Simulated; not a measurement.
# Bi2Na6, LDA: a self-consistent calculation at fixed positions

Program: an electronic-structure code (development build), plane waves with its own PAW datasets. The cell is strained, with displaced atoms. It was generated, and needn't be a real material.

## Input

Lengths are in Å, energies in eV and positions fractional. Keys for the starting density, mixing and convergence are left out.

```yaml
crystal:
  lattice:
    - [5.52532, -0.007363, 0.019565]
    - [-2.769036, 4.785285, -0.016726]
    - [0.034673, -0.014209, 9.840338]
  atoms:
    - { symbol: Bi, position: [0.383952, 0.664924, 0.203004] }
    - { symbol: Bi, position: [0.633975, 0.311175, 0.757275] }
    - { symbol: Na, position: [0.966539, 0.020259, 0.258655] }
    - { symbol: Na, position: [0.983216, 0.012983, 0.752387] }
    - { symbol: Na, position: [0.463365, 0.738024, 0.590625] }
    - { symbol: Na, position: [0.752722, 0.38196, 0.083572] }
    - { symbol: Na, position: [0.219633, 0.621226, 0.924999] }
    - { symbol: Na, position: [0.672033, 0.38311, 0.417932] }
kpoints:
  mp_grid: { grid: [4, 4, 2], shift: [0.0, 0.0, 0.0] }
magnetization:
  spin_polarized: false
scf:
  occupations: { method: fermi_dirac }
  lower_state_search: "off"
hamiltonian:
  pseudopotentials: { kind: paw }
  xc: lda
basis:
  ecutwfc: 420
```

## Result

- Free energy: -32973.5697 eV per cell, -4121.6962 eV per atom (its zero depends on the PAW datasets)
- Energy extrapolated to zero smearing: -32973.5577 eV per cell
- Valence electrons: 84
- k-points at the start of the run: 20
- Spin: not polarised

Electrons near each atom are the smooth valence density's integral over a sphere (radii in Å: Bi 1.40, Na 1.40). The spheres may overlap, only waves up to 11 Å⁻¹ are summed, and the values aren't ionic charges.

| Atom | Electrons |
|---|---|
| Bi 1 | 12.95 |
| Bi 2 | 12.93 |
| Na 3 | 8.30 |
| Na 4 | 8.29 |
| Na 5 | 8.23 |
| Na 6 | 8.27 |
| Na 7 | 8.31 |
| Na 8 | 8.21 |

Long-wave Fourier components of the smooth valence density, as its integral over the cell times exp(-iG·r), in electrons:

| h k l | d, Å | Re | Im |
|---|---|---|---|
| 0 0 1 | 9.840 | 4.83 | 0.60 |
| 0 0 2 | 4.920 | -21.3 | -5.29 |
| 1 -1 0 | 4.790 | -7.18 | 3.97 |
| 0 1 0 | 4.782 | -12.5 | 0.23 |
| 1 0 0 | 4.779 | -10.7 | 8.49 |
| 1 -1 1 | 4.319 | 0.38 | -0.61 |
| 1 0 1 | 4.306 | 4.61 | -7.11 |
| 0 1 -1 | 4.306 | -13.6 | -3.42 |
| 0 1 1 | 4.296 | 0.91 | 4.63 |
| 1 -1 -1 | 4.294 | -17.1 | 4.19 |
| 1 0 -1 | 4.291 | 10.6 | -5.23 |
| 1 -1 2 | 3.445 | -5.28 | -3.01 |
| 1 0 2 | 3.436 | -5.13 | 6.49 |
| 0 1 -2 | 3.434 | -22.6 | 4.71 |

This state isn't known to be the ground state.
